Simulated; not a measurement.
# IrO6Ba2Sr, a composed functional: a self-consistent calculation at fixed positions

Program: an electronic-structure code (development build), plane waves with its own PAW datasets. The cell is strained, with displaced atoms. It was generated, and needn't be a real material.

## Input

Lengths are in Å, energies in eV and positions fractional. Keys for the starting density, mixing and convergence are left out.

```yaml
crystal:
  lattice:
    - [6.383662, 0.070905, -0.059484]
    - [3.207103, 5.364413, 0.022756]
    - [3.116908, 1.843265, 4.973818]
  atoms:
    - { symbol: Ir, position: [0.495754, 0.487485, 0.509454] }
    - { symbol: O, position: [0.720181, 0.720726, 0.272365] }
    - { symbol: O, position: [0.267375, 0.717385, 0.722375] }
    - { symbol: O, position: [0.734961, 0.281491, 0.703509] }
    - { symbol: O, position: [0.288161, 0.27385, 0.724639] }
    - { symbol: O, position: [0.276239, 0.720875, 0.280025] }
    - { symbol: O, position: [0.724226, 0.284854, 0.2752] }
    - { symbol: Ba, position: [0.247582, 0.243908, 0.265772] }
    - { symbol: Ba, position: [0.7545, 0.739899, 0.752166] }
    - { symbol: Sr, position: [0.015972, 0.996904, 0.986528] }
kpoints:
  mp_grid: { grid: [4, 4, 4], shift: [0.5, 0.5, 0.5] }
magnetization:
  spin_polarized: false
scf:
  occupations: { method: fermi_dirac }
  lower_state_search: "off"
hamiltonian:
  pseudopotentials: { kind: paw }
  xc: { exchange: r2scan, correlation: pbe }
basis:
  ecutwfc: 500
```

## Result

- Free energy: -30847.1045 eV per cell, -3084.7105 eV per atom (its zero depends on the PAW datasets)
- Energy extrapolated to zero smearing: -30846.9594 eV per cell
- Valence electrons: 83
- k-points at the start of the run: 32
- Spin: not polarised

Electrons near each atom are the smooth valence density's integral over a sphere (radii in Å: Ir 1.40, O 0.95, Ba 1.40, Sr 1.40). The spheres may overlap, only waves up to 11 Å⁻¹ are summed, and the values aren't ionic charges.

| Atom | Electrons |
|---|---|
| Ir 1 | 16.81 |
| O 2 | 5.63 |
| O 3 | 5.70 |
| O 4 | 5.71 |
| O 5 | 5.73 |
| O 6 | 5.69 |
| O 7 | 5.70 |
| Ba 8 | 7.28 |
| Ba 9 | 7.28 |
| Sr 10 | 8.17 |

Long-wave Fourier components of the smooth valence density, as its integral over the cell times exp(-iG·r), in electrons:

| h k l | d, Å | Re | Im |
|---|---|---|---|
| 1 0 0 | 5.163 | -11.4 | -0.98 |
| 1 1 1 | 5.147 | -13.1 | -0.64 |
| 0 1 0 | 4.993 | -12.6 | -0.83 |
| 0 0 1 | 4.984 | -12.9 | 1.18 |
| 1 1 0 | 4.464 | 19.3 | 0.12 |
| 0 1 1 | 4.373 | 19.4 | 1.75 |
| 1 0 1 | 4.338 | 19.4 | 0.23 |
| 2 1 1 | 3.191 | 14.5 | 1.07 |
| 1 0 -1 | 3.126 | 13.6 | -0.35 |
| 1 2 1 | 3.123 | 14.3 | 1.32 |
| 1 -1 0 | 3.085 | 13.5 | -1.94 |
| 1 1 2 | 3.074 | 13.9 | -0.92 |
| 0 1 -1 | 3.037 | 13.3 | 2.07 |
| 2 1 0 | 2.719 | -1.08 | -2.09 |

This state isn't known to be the ground state.
